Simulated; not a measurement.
# Bi2CaC2O8, a composed functional: a self-consistent calculation at fixed positions

Program: an electronic-structure code (development build), plane waves with its own PAW datasets. The cell is strained, with displaced atoms. It was generated, and needn't be a real material.

## Input

Lengths are in Å, energies in eV and positions fractional. Keys for the starting density, mixing and convergence are left out.

```yaml
crystal:
  lattice:
    - [0.05593, 3.877852, -0.023264]
    - [3.738278, 0.055911, -0.008527]
    - [1.921656, 2.033841, -11.213225]
  atoms:
    - { symbol: Bi, position: [0.685924, 0.69398, 0.620041] }
    - { symbol: Bi, position: [0.305779, 0.306031, 0.384816] }
    - { symbol: Ca, position: [0.496152, 0.502858, 0.00177] }
    - { symbol: C, position: [0.910161, 0.905455, 0.179311] }
    - { symbol: C, position: [0.087507, 0.099125, 0.821774] }
    - { symbol: O, position: [0.249914, 0.759783, 0.489281] }
    - { symbol: O, position: [0.743083, 0.26124, 0.51095] }
    - { symbol: O, position: [0.645679, 0.93264, 0.122778] }
    - { symbol: O, position: [0.231525, 0.937968, 0.123493] }
    - { symbol: O, position: [0.355671, 0.061085, 0.875205] }
    - { symbol: O, position: [0.772982, 0.065557, 0.871198] }
    - { symbol: O, position: [0.851741, 0.847052, 0.297533] }
    - { symbol: O, position: [0.1546, 0.16152, 0.69768] }
kpoints:
  mp_grid: { grid: [5, 5, 2], shift: [0.5, 0.0, 0.0] }
magnetization:
  spin_polarized: false
scf:
  occupations: { method: fermi_dirac }
  lower_state_search: "off"
hamiltonian:
  pseudopotentials: { kind: paw }
  xc: { exchange: { rpw86: 0.58, pbe: 0.42 }, correlation: pbe }
basis:
  ecutwfc: 420
```

## Result

- Free energy: -31783.6343 eV per cell, -2444.8949 eV per atom (its zero depends on the PAW datasets)
- Energy extrapolated to zero smearing: -31783.5732 eV per cell
- Valence electrons: 96
- k-points at the start of the run: 26
- Spin: not polarised

Electrons near each atom are the smooth valence density's integral over a sphere (radii in Å: Bi 1.40, Ca 1.40, C 1.06, O 0.95). The spheres may overlap, only waves up to 11 Å⁻¹ are summed, and the values aren't ionic charges.

| Atom | Electrons |
|---|---|
| Bi 1 | 12.62 |
| Bi 2 | 12.66 |
| Ca 3 | 8.46 |
| C 4 | 5.76 |
| C 5 | 5.77 |
| O 6 | 5.69 |
| O 7 | 5.68 |
| O 8 | 6.02 |
| O 9 | 6.05 |
| O 10 | 6.04 |
| O 11 | 6.11 |
| O 12 | 5.87 |
| O 13 | 5.79 |

Long-wave Fourier components of the smooth valence density, as its integral over the cell times exp(-iG·r), in electrons:

| h k l | d, Å | Re | Im |
|---|---|---|---|
| 0 0 1 | 11.197 | -6.95 | 0.36 |
| 0 0 2 | 5.598 | 8.32 | -0.50 |
| 1 0 1 | 3.827 | -8.69 | -0.19 |
| 1 0 0 | 3.812 | -8.67 | -0.45 |
| 0 0 3 | 3.732 | -2.53 | -0.79 |
| 0 1 1 | 3.689 | 16.3 | 0.41 |
| 0 1 0 | 3.684 | 15.0 | -0.01 |
| 1 0 2 | 3.457 | -0.91 | -0.28 |
| 1 0 -1 | 3.424 | -0.92 | 0.63 |
| 0 1 2 | 3.347 | 6.59 | 0.06 |
| 0 1 -1 | 3.336 | 6.02 | 0.62 |
| 1 0 3 | 2.948 | -23.9 | 0.18 |
| 1 0 -2 | 2.914 | -23.4 | -1.45 |
| 0 1 3 | 2.875 | -28.2 | 0.67 |

This state isn't known to be the ground state.
